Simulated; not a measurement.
# V2SrSb2, HSE06: a self-consistent calculation at fixed positions

Program: an electronic-structure code (development build), plane waves with its own PAW datasets. The cell is a known structure type with other elements put in, at an estimated volume. It was generated, and needn't be a real material.

## Input

Lengths are in Å, energies in eV and positions fractional. Keys for the starting density, mixing and convergence are left out.

```yaml
crystal:
  lattice:
    - [2.225687, 3.854998, 0.0]
    - [-2.225687, 3.854998, 0.0]
    - [0.0, 0.0, 7.632621]
  atoms:
    - { symbol: V, position: [0.3333, 0.3334, 0.6311], spin: 2.0 }
    - { symbol: V, position: [0.6667, 0.6666, 0.3689], spin: 2.0 }
    - { symbol: Sr, position: [0.0, 0.0, 0.0], spin: 0.0 }
    - { symbol: Sb, position: [0.3333, 0.3334, 0.2688], spin: 0.0 }
    - { symbol: Sb, position: [0.6667, 0.6666, 0.7312], spin: 0.0 }
kpoints:
  mp_grid: { grid: [3, 3, 1], shift: [0, 0, 0] }
magnetization:
  spin_polarized: true
scf:
  occupations: { method: fermi_dirac }
hamiltonian:
  pseudopotentials: { kind: paw }
  xc: hse06
basis:
  ecutwfc: 420
```

## Result

The hybrid ran on the mesh above. Its free energy and density were then corrected to a 5×5×3 mesh, by adding the change that a PBE run showed between the two meshes.

- Free energy: -22348.9505 eV per cell, -4469.7901 eV per atom (its zero depends on the PAW datasets)
- Valence electrons: 66
- k-points at the start of the run: 4
- Spin: collinear
- Total spin moment of the cell: about 6.2 μB

Electrons near each atom are the smooth valence density's integral over a sphere (radii in Å: V 1.40, Sr 1.40, Sb 1.40). The spheres may overlap, only waves up to 11 Å⁻¹ are summed, and the values aren't ionic charges. The spin moments are the program's own, from other spheres that don't overlap.

| Atom | Electrons | Spin moment, μB |
|---|---|---|
| V 1 | 11.96 | 2.53 |
| V 2 | 11.96 | 2.53 |
| Sr 3 | 8.03 | 0.02 |
| Sb 4 | 13.43 | -0.11 |
| Sb 5 | 13.43 | -0.11 |

Long-wave Fourier components of the smooth valence density, as its integral over the cell times exp(-iG·r), in electrons:

| h k l | d, Å | Re | Im |
|---|---|---|---|
| 0 0 1 | 7.633 | -10.9 | 0.00 |
| 0 1 0 | 3.855 | -14.5 | 0.00 |
| 1 1 0 | 3.855 | -14.5 | 0.00 |
| 1 0 0 | 3.855 | -14.5 | 0.00 |
| 0 0 2 | 3.816 | -16.5 | 0.00 |
| 0 1 1 | 3.441 | 7.16 | 0.00 |
| 0 1 -1 | 3.441 | 18.2 | 0.00 |
| 1 1 1 | 3.441 | 18.2 | 0.00 |
| 1 1 -1 | 3.441 | 7.15 | 0.00 |
| 1 0 1 | 3.441 | 7.15 | 0.00 |
| 1 0 -1 | 3.441 | 18.2 | 0.00 |
| 0 1 2 | 2.712 | 2.58 | 0.00 |
| 0 1 -2 | 2.712 | 22.6 | 0.00 |
| 1 1 2 | 2.712 | 22.6 | 0.00 |

This state isn't known to be the ground state.
